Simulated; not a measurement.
# In4Sr2As4P, PBE: a self-consistent calculation at fixed positions

Program: an electronic-structure code (development build), plane waves with its own PAW datasets. The cell is a crystal's, with a point defect. It was generated, and needn't be a real material.

## Input

Lengths are in Å, energies in eV and positions fractional. Keys for the starting density, mixing and convergence are left out.

```yaml
crystal:
  lattice:
    - [2.154132, 3.740241, 0.008872]
    - [-2.163556, 3.745683, 0.008556]
    - [0.001354, 0.043157, 18.478538]
  atoms:
    - { symbol: In, position: [0.338271, 0.319929, 0.167568] }
    - { symbol: In, position: [0.663314, 0.655175, 0.67946] }
    - { symbol: In, position: [0.356421, 0.35009, 0.329034] }
    - { symbol: In, position: [0.669834, 0.657589, 0.828676] }
    - { symbol: Sr, position: [0.996267, 0.98062, 0.003388] }
    - { symbol: Sr, position: [0.977485, 0.986775, 0.506559] }
    - { symbol: As, position: [0.34283, 0.337508, 0.610217] }
    - { symbol: As, position: [0.657844, 0.679639, 0.112893] }
    - { symbol: As, position: [0.305875, 0.330795, 0.892128] }
    - { symbol: As, position: [0.716936, 0.662993, 0.390619] }
    - { symbol: P, position: [0.910649, 0.183495, 0.262729] }
kpoints:
  mp_grid: { grid: [5, 5, 1], shift: [0.5, 0.0, 0.0] }
magnetization:
  spin_polarized: false
scf:
  occupations: { method: fermi_dirac }
  lower_state_search: "off"
hamiltonian:
  pseudopotentials: { kind: paw }
  xc: pbe
basis:
  ecutwfc: 420
```

## Result

- Free energy: -49663.5002 eV per cell, -4514.8637 eV per atom (its zero depends on the PAW datasets)
- Energy extrapolated to zero smearing: -49663.4262 eV per cell
- Valence electrons: 137
- k-points at the start of the run: 13
- Spin: not polarised

Electrons near each atom are the smooth valence density's integral over a sphere (radii in Å: In 1.40, Sr 1.40, As 1.40, P 1.39). The spheres may overlap, only waves up to 11 Å⁻¹ are summed, and the values aren't ionic charges.

| Atom | Electrons |
|---|---|
| In 1 | 11.47 |
| In 2 | 11.41 |
| In 3 | 11.56 |
| In 4 | 11.44 |
| Sr 5 | 8.03 |
| Sr 6 | 8.04 |
| As 7 | 14.07 |
| As 8 | 14.13 |
| As 9 | 14.08 |
| As 10 | 14.06 |
| P 11 | 4.39 |

Long-wave Fourier components of the smooth valence density, as its integral over the cell times exp(-iG·r), in electrons:

| h k l | d, Å | Re | Im |
|---|---|---|---|
| 0 0 1 | 18.478 | 0.36 | -4.51 |
| 0 0 2 | 9.239 | -3.04 | -0.14 |
| 0 0 3 | 6.160 | 0.44 | 2.32 |
| 0 0 4 | 4.620 | -44.6 | -0.80 |
| 0 1 0 | 3.744 | -28.9 | -1.22 |
| 1 1 0 | 3.743 | -28.4 | 2.19 |
| 1 0 0 | 3.736 | -24.4 | 3.70 |
| 0 0 5 | 3.696 | -3.02 | 1.89 |
| 1 1 1 | 3.672 | 1.29 | -4.99 |
| 0 1 1 | 3.671 | -1.72 | -1.99 |
| 0 1 -1 | 3.668 | 4.67 | 2.53 |
| 1 1 -1 | 3.665 | -5.14 | -2.23 |
| 1 0 1 | 3.664 | 0.19 | -5.22 |
| 1 0 -1 | 3.660 | -2.30 | -1.09 |

This state isn't known to be the ground state.
